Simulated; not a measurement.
# Te2Rb4O6, PBE: a self-consistent calculation at fixed positions

Program: an electronic-structure code (development build), plane waves with its own PAW datasets. The cell matches entry 7222622 of the Crystallography Open Database, at 1.003 times its volume per atom.

## Input

Lengths are in Å, energies in eV and positions fractional. Keys for the starting density, mixing and convergence are left out.

```yaml
crystal:
  lattice:
    - [0.0, 6.486827, 0.0]
    - [5.625921, -3.243414, 0.0]
    - [0.0, 0.0, -7.497892]
  atoms:
    - { symbol: Te, position: [0.34, 0.68, 0.648] }
    - { symbol: Te, position: [0.66, 0.32, 0.352] }
    - { symbol: Rb, position: [0.666, 0.332, 0.875] }
    - { symbol: Rb, position: [0.334, 0.668, 0.125] }
    - { symbol: O, position: [0.766, 0.532, 0.546] }
    - { symbol: O, position: [0.234, 0.468, 0.454] }
    - { symbol: Rb, position: [0.0, 0.0, 0.5] }
    - { symbol: Rb, position: [0.0, 0.0, 0.0] }
    - { symbol: O, position: [0.19, 0.81, 0.781] }
    - { symbol: O, position: [0.38, 0.19, 0.219] }
    - { symbol: O, position: [0.81, 0.19, 0.219] }
    - { symbol: O, position: [0.62, 0.81, 0.781] }
kpoints:
  mp_grid: { grid: [3, 3, 3], shift: [0.0, 0.0, 0.0] }
magnetization:
  spin_polarized: false
scf:
  occupations: { method: fermi_dirac }
  lower_state_search: "off"
hamiltonian:
  pseudopotentials: { kind: paw }
  xc: pbe
basis:
  ecutwfc: 420
```

## Result

- Free energy: -30429.9966 eV per cell, -2535.8331 eV per atom (its zero depends on the PAW datasets)
- Energy extrapolated to zero smearing: -30429.8770 eV per cell
- Valence electrons: 104
- k-points at the start of the run: 10
- Spin: not polarised

Electrons near each atom are the smooth valence density's integral over a sphere (radii in Å: Te 1.40, Rb 1.40, O 0.95). The spheres may overlap, only waves up to 11 Å⁻¹ are summed, and the values aren't ionic charges.

| Atom | Electrons |
|---|---|
| Te 1 | 14.86 |
| Te 2 | 14.86 |
| Rb 3 | 7.47 |
| Rb 4 | 7.47 |
| O 5 | 5.63 |
| O 6 | 5.63 |
| Rb 7 | 7.50 |
| Rb 8 | 7.51 |
| O 9 | 5.67 |
| O 10 | 5.67 |
| O 11 | 5.67 |
| O 12 | 5.67 |

Long-wave Fourier components of the smooth valence density, as its integral over the cell times exp(-iG·r), in electrons:

| h k l | d, Å | Re | Im |
|---|---|---|---|
| 0 0 1 | 7.498 | -13.0 | 0.00 |
| 0 1 0 | 5.626 | -6.85 | 0.00 |
| 1 0 0 | 5.620 | -10.2 | 0.00 |
| 1 -1 0 | 5.620 | -10.2 | 0.00 |
| 0 1 1 | 4.500 | -16.9 | 0.00 |
| 0 1 -1 | 4.500 | 44.2 | 0.00 |
| 1 0 1 | 4.497 | 9.72 | 0.00 |
| 1 0 -1 | 4.497 | -6.77 | 0.00 |
| 1 -1 1 | 4.497 | -6.77 | 0.00 |
| 1 -1 -1 | 4.497 | 9.72 | 0.00 |
| 0 0 2 | 3.749 | -5.87 | 0.00 |
| 1 1 0 | 3.247 | 35.9 | 0.00 |
| 1 -2 0 | 3.247 | 35.9 | 0.00 |
| 2 -1 0 | 3.243 | 30.4 | 0.00 |

This state isn't known to be the ground state.
